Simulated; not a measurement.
# Nb2S2C, a composed functional: a self-consistent calculation at fixed positions

Program: an electronic-structure code (development build), plane waves with its own PAW datasets. The cell is strained, with displaced atoms. It was generated, and needn't be a real material.

## Input

Lengths are in Å, energies in eV and positions fractional. Keys for the starting density, mixing and convergence are left out.

```yaml
crystal:
  lattice:
    - [3.253286, -0.015508, 0.002138]
    - [-1.640073, 2.797953, -0.007709]
    - [0.005591, -0.020046, 8.433357]
  atoms:
    - { symbol: Nb, position: [0.332392, 0.681822, 0.137532], spin: 1.0 }
    - { symbol: Nb, position: [0.654259, 0.337968, 0.855217], spin: 1.0 }
    - { symbol: S, position: [0.346998, 0.670553, 0.658499] }
    - { symbol: S, position: [0.697399, 0.352368, 0.33316] }
    - { symbol: C, position: [0.014134, 0.028626, 0.013376] }
kpoints:
  mp_grid: { grid: [4, 4, 1], shift: [0, 0, 0] }
magnetization:
  spin_polarized: true
scf:
  occupations: { method: fermi_dirac }
hamiltonian:
  pseudopotentials: { kind: paw }
  xc:
    exchange: pbe
    correlation: pbe
    exx: [{ coeff: 0.376, omega: 1.049 }, { coeff: 0.041 }]
basis:
  ecutwfc: 420
```

## Result

The hybrid ran on the mesh above. Its free energy and density were then corrected to a 6×6×2 mesh, by adding the change that a PBE run showed between the two meshes.

- Free energy: -11171.4319 eV per cell, -2234.2864 eV per atom (its zero depends on the PAW datasets)
- Valence electrons: 42
- k-points at the start of the run: 10
- Spin: collinear, with every site's spin moment under 0.01 μB

Electrons near each atom are the smooth valence density's integral over a sphere (radii in Å: Nb 1.40, S 1.32, C 1.06). The spheres may overlap, only waves up to 11 Å⁻¹ are summed, and the values aren't ionic charges.

| Atom | Electrons |
|---|---|
| Nb 1 | 11.75 |
| Nb 2 | 11.51 |
| S 3 | 5.41 |
| S 4 | 5.42 |
| C 5 | 4.06 |

Long-wave Fourier components of the smooth valence density, as its integral over the cell times exp(-iG·r), in electrons:

| h k l | d, Å | Re | Im |
|---|---|---|---|
| 0 0 1 | 8.433 | 12.9 | -0.12 |
| 0 0 2 | 4.217 | -4.18 | -0.88 |
| 1 -1 0 | 2.822 | -6.35 | -0.27 |
| 0 0 3 | 2.811 | -4.21 | -0.96 |
| 1 0 0 | 2.799 | -6.46 | -0.19 |
| 0 1 0 | 2.790 | -6.12 | 0.15 |
| 1 -1 1 | 2.679 | 4.24 | 0.68 |
| 1 -1 -1 | 2.674 | -5.30 | -0.96 |
| 1 0 -1 | 2.657 | 3.63 | 0.43 |
| 1 0 1 | 2.655 | -5.37 | -1.60 |
| 0 1 -1 | 2.653 | -5.18 | 0.36 |
| 0 1 1 | 2.645 | 4.62 | -0.61 |
| 1 -1 2 | 2.349 | 13.8 | 1.20 |
| 1 -1 -2 | 2.342 | -7.11 | 0.19 |

This state isn't known to be the ground state.
